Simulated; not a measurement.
# K4Se8Nb4, r2SCAN: a self-consistent calculation at fixed positions

Program: an electronic-structure code (development build), plane waves with its own PAW datasets. The cell is a slab in vacuum. It was generated, and needn't be a real material.

## Input

Lengths are in Å, energies in eV and positions fractional. Keys for the starting density, mixing and convergence are left out.

```yaml
crystal:
  lattice:
    - [3.556062, 0.0, 0.0]
    - [0.109793, -17.320039, 0.0]
    - [0.0, 0.0, 22.09497324]
  atoms:
    - { symbol: K, position: [0.93096, 0.998686, 0.38565581] }
    - { symbol: K, position: [0.403009, 0.005372, 0.52141524] }
    - { symbol: K, position: [0.908191, 0.501374, 0.38751292] }
    - { symbol: K, position: [0.402508, 0.502399, 0.52555756] }
    - { symbol: Se, position: [0.910968, 0.15219, 0.47823688] }
    - { symbol: Se, position: [0.401752, 0.157483, 0.61529711] }
    - { symbol: Se, position: [0.405375, 0.651412, 0.42967538] }
    - { symbol: Se, position: [0.912542, 0.66032, 0.5673444] }
    - { symbol: Se, position: [0.940163, 0.349815, 0.4794957] }
    - { symbol: Se, position: [0.390883, 0.354212, 0.61426547] }
    - { symbol: Se, position: [0.418369, 0.851936, 0.43020545] }
    - { symbol: Se, position: [0.886183, 0.855364, 0.5698133] }
    - { symbol: Nb, position: [0.911511, 0.249881, 0.38470289] }
    - { symbol: Nb, position: [0.419062, 0.25732, 0.52404608] }
    - { symbol: Nb, position: [0.910891, 0.748231, 0.38620612] }
    - { symbol: Nb, position: [0.411012, 0.760438, 0.5209429] }
kpoints:
  mp_grid: { grid: [5, 1, 1], shift: [0.0, 0.5, 0.0] }
magnetization:
  spin_polarized: false
scf:
  occupations: { method: fermi_dirac, width: 0.1476 }
  lower_state_search: "off"
hamiltonian:
  pseudopotentials: { kind: paw }
  xc: r2scan
efield:
  axis: 3
  dipole_correction: true
  amplitude: -0.119
basis:
  ecutwfc: 500
```

## Result

- Free energy: -68255.2007 eV per cell, -4265.9500 eV per atom (its zero depends on the PAW datasets)
- Energy extrapolated to zero smearing: -68254.7591 eV per cell
- Valence electrons: 216
- k-points at the start of the run: 3
- Spin: not polarised

Electrons near each atom are the smooth valence density's integral over a sphere (radii in Å: K 1.40, Se 1.40, Nb 1.40). The spheres may overlap, only waves up to 11 Å⁻¹ are summed, and the values aren't ionic charges.

| Atom | Electrons |
|---|---|
| K 1 | 7.83 |
| K 2 | 7.85 |
| K 3 | 7.83 |
| K 4 | 7.85 |
| Se 5 | 15.11 |
| Se 6 | 14.79 |
| Se 7 | 15.17 |
| Se 8 | 15.02 |
| Se 9 | 15.19 |
| Se 10 | 14.83 |
| Se 11 | 15.20 |
| Se 12 | 15.05 |
| Nb 13 | 10.95 |
| Nb 14 | 11.19 |
| Nb 15 | 11.14 |
| Nb 16 | 11.14 |

Long-wave Fourier components of the smooth valence density, as its integral over the cell times exp(-iG·r), in electrons:

| h k l | d, Å | Re | Im |
|---|---|---|---|
| 0 0 1 | 22.095 | -188 | -5.47 |
| 0 1 0 | 17.320 | 0.55 | -0.14 |
| 0 1 1 | 13.631 | 13.3 | -2.06 |
| 0 1 -1 | 13.631 | -14.4 | -1.57 |
| 0 0 2 | 11.047 | 119 | 6.81 |
| 0 1 2 | 9.314 | -18.3 | 5.45 |
| 0 1 -2 | 9.314 | 19.4 | 4.83 |
| 0 2 0 | 8.660 | -54.5 | 3.59 |
| 0 2 1 | 8.063 | 45.9 | -4.63 |
| 0 2 -1 | 8.063 | 49.0 | -2.03 |
| 0 0 3 | 7.365 | -40.3 | -3.39 |
| 0 2 2 | 6.816 | -27.3 | 4.75 |
| 0 2 -2 | 6.816 | -32.3 | 0.41 |
| 0 1 3 | 6.778 | 10.9 | -4.43 |

This state isn't known to be the ground state.
